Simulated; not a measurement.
# Ni2Sr2P2BiCsS2, PBE: a self-consistent calculation at fixed positions

Program: an electronic-structure code (development build), plane waves with its own PAW datasets. The cell is a stack of two films. It was generated, and needn't be a real material.

## Input

Lengths are in Å, energies in eV and positions fractional. Keys for the starting density, mixing and convergence are left out.

```yaml
crystal:
  lattice:
    - [4.319804, -0.00703, -0.012972]
    - [-1.09, 7.890881, -0.022034]
    - [-0.025433, -0.027013, 8.340043]
  atoms:
    - { symbol: Ni, position: [0.118825, 0.695077, 0.09174], spin: 2.0 }
    - { symbol: Ni, position: [0.113585, 0.198672, 0.080922], spin: -2.0 }
    - { symbol: Sr, position: [0.583523, 0.947463, 0.207413] }
    - { symbol: Sr, position: [0.129798, 0.473361, 0.348778] }
    - { symbol: P, position: [0.620788, 0.471035, 0.233378] }
    - { symbol: P, position: [0.108316, 0.961536, 0.394486] }
    - { symbol: Bi, position: [0.737857, 0.06013, 0.611826] }
    - { symbol: Cs, position: [0.476796, 0.541964, 0.797201] }
    - { symbol: S, position: [0.790177, 0.214742, 0.912475] }
    - { symbol: S, position: [0.170389, 0.85889, 0.69535] }
kpoints:
  mp_grid: { grid: [4, 3, 2], shift: [0.5, 0.0, 0.0] }
magnetization:
  spin_polarized: true
scf:
  occupations: { method: fermi_dirac }
hamiltonian:
  pseudopotentials: { kind: paw }
  xc: pbe
basis:
  ecutwfc: 420
```

## Result

- Free energy: -40147.4493 eV per cell, -4014.7449 eV per atom (its zero depends on the PAW datasets)
- Energy extrapolated to zero smearing: -40147.3115 eV per cell
- Valence electrons: 102
- k-points at the start of the run: 12
- Spin: collinear
- Total spin moment of the cell: about 0.2 μB

Electrons near each atom are the smooth valence density's integral over a sphere (radii in Å: Ni 1.38, Sr 1.40, P 1.39, Bi 1.40, Cs 1.40, S 1.32). The spheres may overlap, only waves up to 11 Å⁻¹ are summed, and the values aren't ionic charges. The spin moments are the program's own, from other spheres that don't overlap.

| Atom | Electrons | Spin moment, μB |
|---|---|---|
| Ni 1 | 17.15 | 0.46 |
| Ni 2 | 17.55 | -0.26 |
| Sr 3 | 8.21 | 0.00 |
| Sr 4 | 8.48 | 0.01 |
| P 5 | 4.56 | 0.02 |
| P 6 | 4.45 | 0.00 |
| Bi 7 | 12.76 | 0.00 |
| Cs 8 | 6.72 | 0.00 |
| S 9 | 5.46 | -0.03 |
| S 10 | 5.18 | 0.00 |

Long-wave Fourier components of the smooth valence density, as its integral over the cell times exp(-iG·r), in electrons:

| h k l | d, Å | Re | Im |
|---|---|---|---|
| 0 0 1 | 8.340 | 18.6 | -16.7 |
| 0 1 0 | 7.889 | 9.08 | -2.58 |
| 0 1 -1 | 5.750 | -10.1 | -7.61 |
| 0 1 1 | 5.713 | -5.41 | 4.59 |
| 1 0 0 | 4.278 | 19.3 | -11.8 |
| 0 0 2 | 4.170 | 0.71 | -28.3 |
| 1 -1 0 | 4.000 | -9.41 | 14.9 |
| 0 2 0 | 3.945 | -0.92 | -17.8 |
| 1 0 -1 | 3.817 | 27.8 | -4.09 |
| 1 0 1 | 3.796 | -1.46 | -27.6 |
| 0 1 -2 | 3.696 | 1.43 | 8.58 |
| 0 1 2 | 3.677 | 7.08 | -23.8 |
| 1 -1 -1 | 3.611 | 2.08 | -5.57 |
| 1 -1 1 | 3.602 | 1.74 | -0.05 |

This state isn't known to be the ground state.
